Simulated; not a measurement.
# ZnC4H12, r2SCAN: a self-consistent calculation at fixed positions

Program: an electronic-structure code (development build), plane waves with its own PAW datasets. The system is an isolated atom, molecule or cluster in a periodic box.

## Input

Lengths are in Å, energies in eV and positions fractional. Keys for the starting density, mixing and convergence are left out.

```yaml
crystal:
  lattice:
    - [16.312741, 0.0, 0.0]
    - [0.0, 16.312741, 0.0]
    - [0.0, 0.0, 16.312741]
  atoms:
    - { symbol: Zn, position: [0.5, 0.5, 0.5] }
    - { symbol: C, position: [0.612303076, 0.5, 0.5] }
    - { symbol: H, position: [0.634353325, 0.5, 0.563075801] }
    - { symbol: H, position: [0.634353325, 0.445374754, 0.4684621] }
    - { symbol: H, position: [0.634353325, 0.554625246, 0.4684621] }
    - { symbol: C, position: [0.5, 0.612303076, 0.5] }
    - { symbol: H, position: [0.5, 0.634353325, 0.563075801] }
    - { symbol: H, position: [0.554625246, 0.634353325, 0.4684621] }
    - { symbol: H, position: [0.445374754, 0.634353325, 0.4684621] }
    - { symbol: C, position: [0.387696924, 0.5, 0.5] }
    - { symbol: H, position: [0.365646675, 0.5, 0.563075801] }
    - { symbol: H, position: [0.365646675, 0.554625246, 0.4684621] }
    - { symbol: H, position: [0.365646675, 0.445374754, 0.4684621] }
    - { symbol: C, position: [0.5, 0.387696924, 0.5] }
    - { symbol: H, position: [0.5, 0.365646675, 0.563075801] }
    - { symbol: H, position: [0.445374754, 0.365646675, 0.4684621] }
    - { symbol: H, position: [0.554625246, 0.365646675, 0.4684621] }
kpoints:
  mp_grid: { grid: [1, 1, 1], shift: [0.0, 0.0, 0.0] }
magnetization:
  spin_polarized: false
scf:
  occupations: { method: methfessel_paxton, width: 0.0309 }
  lower_state_search: "off"
hamiltonian:
  pseudopotentials: { kind: paw }
  xc: r2scan
basis:
  ecutwfc: 500
```

## Result

- Free energy: -4521.9734 eV per cell, -265.9984 eV per atom (its zero depends on the PAW datasets)
- Energy extrapolated to zero smearing: -4521.9734 eV per cell
- Valence electrons: 40
- k-points at the start of the run: 1
- Spin: not polarised

Electrons near each atom are the smooth valence density's integral over a sphere (radii in Å: Zn 1.40, C 1.06, H 0.66). The spheres may overlap, only waves up to 11 Å⁻¹ are summed, and the values aren't ionic charges.

| Atom | Electrons |
|---|---|
| Zn 1 | 12.87 |
| C 2 | 4.51 |
| H 3 | 0.87 |
| H 4 | 0.89 |
| H 5 | 0.89 |
| C 6 | 4.51 |
| H 7 | 0.87 |
| H 8 | 0.89 |
| H 9 | 0.89 |
| C 10 | 4.51 |
| H 11 | 0.87 |
| H 12 | 0.89 |
| H 13 | 0.89 |
| C 14 | 4.51 |
| H 15 | 0.87 |
| H 16 | 0.89 |
| H 17 | 0.89 |

Long-wave Fourier components of the smooth valence density, as its integral over the cell times exp(-iG·r), in electrons:

| h k l | d, Å | Re | Im |
|---|---|---|---|
| 0 0 1 | 16.313 | -38.9 | -0.04 |
| 0 1 0 | 16.313 | -35.2 | 0.00 |
| 1 0 0 | 16.313 | -35.2 | 0.00 |
| 0 1 1 | 11.535 | 34.4 | -0.01 |
| 0 1 -1 | 11.535 | 34.4 | 0.01 |
| 1 0 1 | 11.535 | 34.4 | -0.01 |
| 1 0 -1 | 11.535 | 34.4 | 0.01 |
| 1 1 0 | 11.535 | 30.8 | 0.00 |
| 1 -1 0 | 11.535 | 30.8 | 0.00 |
| 1 1 1 | 9.418 | -30.1 | 0.03 |
| 1 1 -1 | 9.418 | -30.1 | -0.03 |
| 1 -1 1 | 9.418 | -30.1 | 0.03 |
| 1 -1 -1 | 9.418 | -30.1 | -0.03 |
| 0 0 2 | 8.156 | 36.0 | 0.22 |

This state isn't known to be the ground state.
